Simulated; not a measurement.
# CuNi4, LDA: a self-consistent calculation at fixed positions

Program: an electronic-structure code (development build), plane waves with its own PAW datasets. The cell is a known structure type with other elements put in, at an estimated volume. It was generated, and needn't be a real material.

## Input

Lengths are in Å, energies in eV and positions fractional. Keys for the starting density, mixing and convergence are left out.

```yaml
crystal:
  lattice:
    - [0.0, 0.0, 3.475292]
    - [2.788815, -2.788815, 1.737646]
    - [2.788815, 2.788815, -1.737646]
  atoms:
    - { symbol: Cu, position: [0.0, 0.0, 0.0], spin: 1, spin_axis: [0.70318, 0.70318, 0.10521] }
    - { symbol: Ni, position: [0.4, 0.8, 0.6], spin: 2, spin_axis: [-0.50327, -0.50327, 0.70245] }
    - { symbol: Ni, position: [0.2, 0.4, 0.8], spin: 2, spin_axis: [0.70318, 0.70318, 0.10521] }
    - { symbol: Ni, position: [0.6, 0.2, 0.4], spin: 2, spin_axis: [-0.50327, -0.50327, 0.70245] }
    - { symbol: Ni, position: [0.8, 0.6, 0.2], spin: 2, spin_axis: [0.70318, 0.70318, 0.10521] }
kpoints:
  mp_grid: { grid: [6, 5, 5], shift: [0.0, 0.0, 0.0] }
magnetization:
  noncollinear: true
  spin_orbit: false
scf:
  occupations: { method: fermi_dirac }
hamiltonian:
  pseudopotentials: { kind: paw }
  xc: lda
basis:
  ecutwfc: 420
```

## Result

- Free energy: -29649.0960 eV per cell, -5929.8192 eV per atom (its zero depends on the PAW datasets)
- Energy extrapolated to zero smearing: -29648.9685 eV per cell
- Valence electrons: 91
- k-points at the start of the run: 76
- Spin: spinor wavefunctions
- Total spin moment of the cell: about (0.5, 0.5, 1.8) μB

Electrons near each atom are the smooth valence density's integral over a sphere (radii in Å: Cu 1.40, Ni 1.38). The spheres may overlap, only waves up to 11 Å⁻¹ are summed, and the values aren't ionic charges. The spin moments are the program's own, under a smooth weight round each atom that overlaps its neighbours', so an atom can show some of a neighbour's spin and they needn't add up to the total.

| Atom | Electrons | Spin moment (x, y, z), μB |
|---|---|---|
| Cu 1 | 19.14 | 0.01, 0.01, 0.03 |
| Ni 2 | 18.04 | 0.12, 0.12, 0.45 |
| Ni 3 | 18.04 | 0.12, 0.12, 0.45 |
| Ni 4 | 18.04 | 0.12, 0.12, 0.45 |
| Ni 5 | 18.04 | 0.12, 0.12, 0.45 |

Long-wave Fourier components of the smooth valence density, as its integral over the cell times exp(-iG·r), in electrons:

| h k l | d, Å | Re | Im |
|---|---|---|---|
| 0 0 1 | 3.944 | 0.97 | 0.00 |
| 0 1 0 | 3.944 | 0.97 | 0.00 |
| 1 0 0 | 2.950 | 0.96 | 0.00 |
| 1 0 -1 | 2.950 | 0.96 | 0.00 |
| 1 1 0 | 2.950 | 0.96 | 0.00 |
| 1 1 -1 | 2.950 | 0.96 | 0.00 |
| 0 1 1 | 2.789 | 0.95 | 0.00 |
| 0 1 -1 | 2.789 | 0.95 | 0.00 |
| 1 0 1 | 2.026 | 53.6 | 0.00 |
| 1 0 -2 | 2.026 | 0.89 | 0.00 |
| 1 1 1 | 2.026 | 0.89 | 0.00 |
| 1 1 -2 | 2.026 | 53.6 | 0.00 |
| 1 2 0 | 2.026 | 53.6 | 0.00 |
| 1 2 -1 | 2.026 | 0.89 | 0.00 |

This state isn't known to be the ground state.
